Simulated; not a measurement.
# F4Ga2Nb2, PBE: a self-consistent calculation at fixed positions

Program: an electronic-structure code (development build), plane waves with its own PAW datasets. The cell is a known structure type with other elements put in, at an estimated volume. It was generated, and needn't be a real material.

## Input

Lengths are in Å, energies in eV and positions fractional. Keys for the starting density, mixing and convergence are left out.

```yaml
crystal:
  lattice:
    - [3.18355, 0.0, 0.0]
    - [-1.591775, 2.75704, 0.0]
    - [0.0, 0.0, 13.061478]
  atoms:
    - { symbol: F, position: [0.3333, 0.6667, 0.0792] }
    - { symbol: F, position: [0.6666, 0.3333, 0.5792] }
    - { symbol: F, position: [0.3333, 0.6667, 0.4208] }
    - { symbol: F, position: [0.6667, 0.3334, 0.9208] }
    - { symbol: Ga, position: [0.0, 0.0, 0.0] }
    - { symbol: Ga, position: [0.0, 0.0, 0.5] }
    - { symbol: Nb, position: [0.3333, 0.6667, 0.25] }
    - { symbol: Nb, position: [0.6666, 0.3333, 0.75] }
kpoints:
  mp_grid: { grid: [6, 6, 2], shift: [0.0, 0.0, 0.0] }
magnetization:
  spin_polarized: false
scf:
  occupations: { method: fermi_dirac }
  lower_state_search: "off"
hamiltonian:
  pseudopotentials: { kind: paw }
  xc: pbe
basis:
  ecutwfc: 420
```

## Result

- Free energy: -19898.6412 eV per cell, -2487.3301 eV per atom (its zero depends on the PAW datasets)
- Energy extrapolated to zero smearing: -19898.5143 eV per cell
- Valence electrons: 80
- k-points at the start of the run: 40
- Spin: not polarised

Electrons near each atom are the smooth valence density's integral over a sphere (radii in Å: F 0.96, Ga 1.40, Nb 1.40). The spheres may overlap, only waves up to 11 Å⁻¹ are summed, and the values aren't ionic charges.

| Atom | Electrons |
|---|---|
| F 1 | 6.77 |
| F 2 | 6.77 |
| F 3 | 6.77 |
| F 4 | 6.77 |
| Ga 5 | 12.19 |
| Ga 6 | 12.19 |
| Nb 7 | 11.12 |
| Nb 8 | 11.12 |

Long-wave Fourier components of the smooth valence density, as its integral over the cell times exp(-iG·r), in electrons:

| h k l | d, Å | Re | Im |
|---|---|---|---|
| 0 0 2 | 6.531 | 15.5 | 0.00 |
| 0 0 4 | 3.265 | 24.8 | 0.00 |
| 0 1 0 | 2.757 | 1.01 | 0.00 |
| 1 0 0 | 2.757 | 1.01 | 0.00 |
| 1 -1 0 | 2.757 | 1.00 | -0.01 |
| 0 1 1 | 2.698 | 18.5 | 0.00 |
| 0 1 -1 | 2.698 | -18.5 | 0.00 |
| 1 0 1 | 2.698 | -18.5 | 0.00 |
| 1 0 -1 | 2.698 | 18.5 | 0.01 |
| 1 -1 1 | 2.698 | 18.5 | 0.01 |
| 1 -1 -1 | 2.698 | -18.5 | -0.01 |
| 0 1 2 | 2.540 | 16.6 | 0.00 |
| 0 1 -2 | 2.540 | 16.6 | 0.00 |
| 1 0 2 | 2.540 | 16.6 | 0.00 |

This state isn't known to be the ground state.
